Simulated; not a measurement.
# Pd4Ba2Cd8, PBE: a self-consistent calculation at fixed positions

Program: an electronic-structure code (development build), plane waves with its own PAW datasets. The cell is a known structure type with other elements put in, then strained and with its atoms displaced. It was generated, and needn't be a real material.

## Input

Lengths are in Å, energies in eV and positions fractional. Keys for the starting density, mixing and convergence are left out.

```yaml
crystal:
  lattice:
    - [8.706647, 0.088289, 0.019781]
    - [0.088289, 8.318893, -0.053733]
    - [0.010543, -0.028641, 4.349526]
  atoms:
    - { symbol: Pd, position: [0.266163, 0.282619, 0.983732] }
    - { symbol: Pd, position: [0.235537, 0.747263, 0.626947] }
    - { symbol: Pd, position: [0.726494, 0.752883, 0.078912] }
    - { symbol: Pd, position: [0.737453, 0.248189, 0.563031] }
    - { symbol: Ba, position: [0.998448, 0.995432, 0.043505] }
    - { symbol: Ba, position: [0.489109, 0.500005, 0.596306] }
    - { symbol: Cd, position: [0.861702, 0.402779, 0.976999] }
    - { symbol: Cd, position: [0.043354, 0.334193, 0.606028] }
    - { symbol: Cd, position: [0.111694, 0.597976, 0.005292] }
    - { symbol: Cd, position: [0.935163, 0.671163, 0.443171] }
    - { symbol: Cd, position: [0.35087, 0.053747, 0.586611] }
    - { symbol: Cd, position: [0.630404, 0.143367, 0.974007] }
    - { symbol: Cd, position: [0.660704, 0.879993, 0.542905] }
    - { symbol: Cd, position: [0.418919, 0.837824, 0.018738] }
kpoints:
  mp_grid: { grid: [2, 2, 4], shift: [0.0, 0.5, 0.0] }
magnetization:
  spin_polarized: false
scf:
  occupations: { method: gaussian, width: 0.0392 }
  lower_state_search: "off"
hamiltonian:
  pseudopotentials: { kind: paw }
  xc: pbe
basis:
  ecutwfc: 420
```

## Result

- Free energy: -105825.6210 eV per cell, -7558.9729 eV per atom (its zero depends on the PAW datasets)
- Energy extrapolated to zero smearing: -105825.6184 eV per cell
- Valence electrons: 252
- k-points at the start of the run: 8
- Spin: not polarised

Electrons near each atom are the smooth valence density's integral over a sphere (radii in Å: Pd 1.40, Ba 1.40, Cd 1.40). The spheres may overlap, only waves up to 11 Å⁻¹ are summed, and the values aren't ionic charges.

| Atom | Electrons |
|---|---|
| Pd 1 | 17.23 |
| Pd 2 | 17.51 |
| Pd 3 | 17.52 |
| Pd 4 | 17.63 |
| Ba 5 | 7.40 |
| Ba 6 | 7.41 |
| Cd 7 | 19.09 |
| Cd 8 | 19.03 |
| Cd 9 | 19.09 |
| Cd 10 | 18.99 |
| Cd 11 | 18.81 |
| Cd 12 | 19.08 |
| Cd 13 | 19.03 |
| Cd 14 | 18.93 |

Long-wave Fourier components of the smooth valence density, as its integral over the cell times exp(-iG·r), in electrons:

| h k l | d, Å | Re | Im |
|---|---|---|---|
| 1 0 0 | 8.705 | 7.53 | 9.40 |
| 0 1 0 | 8.317 | 0.56 | 8.90 |
| 1 1 0 | 6.077 | -47.9 | -0.85 |
| 1 -1 0 | 5.952 | -62.0 | 6.55 |
| 2 0 0 | 4.353 | -25.1 | -3.44 |
| 0 0 1 | 4.349 | 11.5 | 32.0 |
| 0 2 0 | 4.159 | -48.5 | 10.9 |
| 1 0 1 | 3.898 | 10.3 | -8.27 |
| 2 1 0 | 3.890 | -15.9 | 4.39 |
| 1 0 -1 | 3.883 | -21.1 | 1.22 |
| 0 1 -1 | 3.875 | -33.1 | -7.67 |
| 0 1 1 | 3.833 | 9.82 | -2.04 |
| 2 -1 0 | 3.824 | -13.6 | -7.23 |
| 1 2 0 | 3.783 | -13.8 | -15.2 |

This state isn't known to be the ground state.
